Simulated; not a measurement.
# LiCl, PBE: a self-consistent calculation at fixed positions

Program: an electronic-structure code (development build), plane waves with its own PAW datasets. The cell is strained, with displaced atoms. It was generated, and needn't be a real material.

## Input

Lengths are in Å, energies in eV and positions fractional. Keys for the starting density, mixing and convergence are left out.

```yaml
crystal:
  lattice:
    - [-0.003196, 2.535136, 2.535809]
    - [2.530483, -0.00043, 2.533042]
    - [2.535233, 2.537119, -0.00518]
  atoms:
    - { symbol: Li, position: [0.961243, 0.023807, 0.947386] }
    - { symbol: Cl, position: [0.506111, 0.544187, 0.439701] }
kpoints:
  mp_grid: { grid: [6, 6, 6], shift: [0.5, 0.5, 0.5] }
magnetization:
  spin_polarized: false
scf:
  occupations: { method: fermi_dirac }
  lower_state_search: "off"
hamiltonian:
  pseudopotentials: { kind: paw }
  xc: pbe
basis:
  ecutwfc: 420
```

## Result

- Free energy: -1287.8096 eV per cell, -643.9048 eV per atom (its zero depends on the PAW datasets)
- Energy extrapolated to zero smearing: -1287.8096 eV per cell
- Valence electrons: 10
- k-points at the start of the run: 108
- Spin: not polarised

Electrons near each atom are the smooth valence density's integral over a sphere (radii in Å: Li 1.40, Cl 1.28). The spheres may overlap, only waves up to 11 Å⁻¹ are summed, and the values aren't ionic charges.

| Atom | Electrons |
|---|---|
| Li 1 | 2.75 |
| Cl 2 | 6.29 |

Long-wave Fourier components of the smooth valence density, as its integral over the cell times exp(-iG·r), in electrons:

| h k l | d, Å | Re | Im |
|---|---|---|---|
| 0 0 1 | 2.933 | -1.49 | -0.69 |
| 1 0 0 | 2.930 | -1.68 | 0.59 |
| 0 1 0 | 2.925 | -1.51 | 0.68 |
| 1 1 1 | 2.925 | -1.78 | 0.56 |
| 1 1 0 | 2.537 | 4.19 | -0.66 |
| 1 0 1 | 2.536 | 3.91 | 1.80 |
| 0 1 1 | 2.534 | 4.29 | 0.57 |
| 1 0 -1 | 1.796 | 2.19 | -0.47 |
| 0 1 -1 | 1.795 | 1.93 | -1.18 |
| 1 1 2 | 1.793 | 1.81 | 1.33 |
| 2 1 1 | 1.793 | 1.96 | 0.89 |
| 1 -1 0 | 1.792 | 2.14 | 0.74 |
| 1 2 1 | 1.790 | 2.19 | 0.20 |
| 1 1 -1 | 1.532 | 1.00 | -0.13 |

This state isn't known to be the ground state.
